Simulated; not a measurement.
# V4Se8Ga, r2SCAN: a self-consistent calculation at fixed positions

Program: an electronic-structure code (development build), plane waves with its own PAW datasets. The cell is a known structure type with other elements put in, at an estimated volume. It was generated, and needn't be a real material.

## Input

Lengths are in Å, energies in eV and positions fractional. Keys for the starting density, mixing and convergence are left out.

```yaml
crystal:
  lattice:
    - [0.0, 7.077845, 0.0]
    - [3.569727, -3.538923, 5.026128]
    - [3.569727, 3.538923, -5.026128]
  atoms:
    - { symbol: V, position: [0.703, 0.892, 0.108] }
    - { symbol: V, position: [0.081, 0.892, 0.108] }
    - { symbol: V, position: [0.099, 0.886, 0.688] }
    - { symbol: V, position: [0.099, 0.312, 0.114] }
    - { symbol: Se, position: [0.401, 0.138, 0.862] }
    - { symbol: Se, position: [0.875, 0.138, 0.862] }
    - { symbol: Se, position: [0.864, 0.15, 0.422] }
    - { symbol: Se, position: [0.864, 0.578, 0.85] }
    - { symbol: Se, position: [0.92, 0.637, 0.363] }
    - { symbol: Se, position: [0.354, 0.637, 0.363] }
    - { symbol: Se, position: [0.365, 0.638, 0.908] }
    - { symbol: Se, position: [0.365, 0.092, 0.362] }
    - { symbol: Ga, position: [0.5, 0.5, 0.5] }
kpoints:
  mp_grid: { grid: [3, 3, 3], shift: [0.0, 0.0, 0.0] }
magnetization:
  spin_polarized: false
scf:
  occupations: { method: cold, width: 0.2757 }
  lower_state_search: "off"
hamiltonian:
  pseudopotentials: { kind: paw }
  xc: r2scan
basis:
  ecutwfc: 500
```

## Result

- Free energy: -59293.7421 eV per cell, -4561.0571 eV per atom (its zero depends on the PAW datasets)
- Energy extrapolated to zero smearing: -59293.7480 eV per cell
- Valence electrons: 193
- k-points at the start of the run: 8
- Spin: not polarised

Electrons near each atom are the smooth valence density's integral over a sphere (radii in Å: V 1.40, Se 1.40, Ga 1.40). The spheres may overlap, only waves up to 11 Å⁻¹ are summed, and the values aren't ionic charges.

| Atom | Electrons |
|---|---|
| V 1 | 12.22 |
| V 2 | 12.22 |
| V 3 | 12.32 |
| V 4 | 12.32 |
| Se 5 | 15.17 |
| Se 6 | 15.17 |
| Se 7 | 15.20 |
| Se 8 | 15.20 |
| Se 9 | 15.20 |
| Se 10 | 15.20 |
| Se 11 | 15.14 |
| Se 12 | 15.14 |
| Ga 13 | 12.20 |

Long-wave Fourier components of the smooth valence density, as its integral over the cell times exp(-iG·r), in electrons:

| h k l | d, Å | Re | Im |
|---|---|---|---|
| 0 0 1 | 5.821 | 8.76 | -9.26 |
| 0 1 0 | 5.821 | 8.76 | 9.26 |
| 1 0 0 | 5.787 | 15.6 | -10.4 |
| 1 -1 1 | 5.787 | 15.6 | 10.4 |
| 1 -1 0 | 5.026 | 6.28 | 0.00 |
| 1 0 1 | 5.026 | 6.28 | 0.00 |
| 0 1 -1 | 5.026 | 6.91 | 0.96 |
| 0 1 1 | 3.570 | 15.1 | 0.00 |
| 1 0 -1 | 3.554 | 14.8 | 0.82 |
| 1 1 0 | 3.554 | 14.8 | 0.82 |
| 1 -2 1 | 3.554 | 14.8 | -0.82 |
| 1 -1 2 | 3.554 | 14.8 | -0.82 |
| 2 -1 1 | 3.539 | 17.3 | 0.00 |
| 1 -1 -1 | 3.038 | -13.6 | 11.5 |

This state isn't known to be the ground state.
